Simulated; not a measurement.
# Rh2Mn2Ge2F2, PBEsol: a self-consistent calculation at fixed positions

Program: an electronic-structure code (development build), plane waves with its own PAW datasets. The cell is a known structure type with other elements put in, then strained and with its atoms displaced. It was generated, and needn't be a real material.

## Input

Lengths are in Å, energies in eV and positions fractional. Keys for the starting density, mixing and convergence are left out.

```yaml
crystal:
  lattice:
    - [3.75258, -0.011599, -0.045198]
    - [-0.011599, 3.825543, 0.019261]
    - [-0.102784, 0.0438, 8.501402]
  atoms:
    - { symbol: Rh, position: [0.229886, 0.291322, 0.341381] }
    - { symbol: Rh, position: [0.751809, 0.790209, 0.676136] }
    - { symbol: Mn, position: [0.273118, 0.757478, 0.996434] }
    - { symbol: Mn, position: [0.762165, 0.213103, 0.005001] }
    - { symbol: Ge, position: [0.740252, 0.775519, 0.149069] }
    - { symbol: Ge, position: [0.241805, 0.268875, 0.843635] }
    - { symbol: F, position: [0.271101, 0.7225, 0.503501] }
    - { symbol: F, position: [0.78987, 0.237504, 0.50847] }
kpoints:
  mp_grid: { grid: [5, 5, 2], shift: [0.0, 0.5, 0.5] }
magnetization:
  spin_polarized: false
scf:
  occupations: { method: fermi_dirac }
  lower_state_search: "off"
hamiltonian:
  pseudopotentials: { kind: paw }
  xc: pbesol
basis:
  ecutwfc: 420
```

## Result

- Free energy: -30515.0032 eV per cell, -3814.3754 eV per atom (its zero depends on the PAW datasets)
- Energy extrapolated to zero smearing: -30514.7561 eV per cell
- Valence electrons: 106
- k-points at the start of the run: 25
- Spin: not polarised

Electrons near each atom are the smooth valence density's integral over a sphere (radii in Å: Rh 1.40, Mn 1.40, Ge 1.40, F 0.96). The spheres may overlap, only waves up to 11 Å⁻¹ are summed, and the values aren't ionic charges.

| Atom | Electrons |
|---|---|
| Rh 1 | 15.70 |
| Rh 2 | 15.70 |
| Mn 3 | 15.02 |
| Mn 4 | 15.11 |
| Ge 5 | 13.56 |
| Ge 6 | 13.30 |
| F 7 | 6.61 |
| F 8 | 6.61 |

Long-wave Fourier components of the smooth valence density, as its integral over the cell times exp(-iG·r), in electrons:

| h k l | d, Å | Re | Im |
|---|---|---|---|
| 0 0 1 | 8.499 | 14.3 | 1.60 |
| 0 0 2 | 4.250 | 15.8 | -0.02 |
| 0 1 0 | 3.825 | 3.12 | 0.22 |
| 1 0 0 | 3.752 | 1.49 | 0.07 |
| 0 1 1 | 3.502 | 0.82 | 4.64 |
| 0 1 -1 | 3.475 | 7.86 | -1.02 |
| 1 0 -1 | 3.463 | 0.68 | 1.88 |
| 1 0 1 | 3.402 | -5.39 | 1.49 |
| 0 1 2 | 2.857 | 34.8 | -7.86 |
| 1 0 -2 | 2.847 | -37.0 | -3.09 |
| 0 0 3 | 2.833 | 11.6 | -3.71 |
| 0 1 -2 | 2.829 | -30.8 | 6.16 |
| 1 0 2 | 2.780 | 34.9 | 0.63 |
| 1 -1 0 | 2.687 | 7.45 | 16.6 |

This state isn't known to be the ground state.
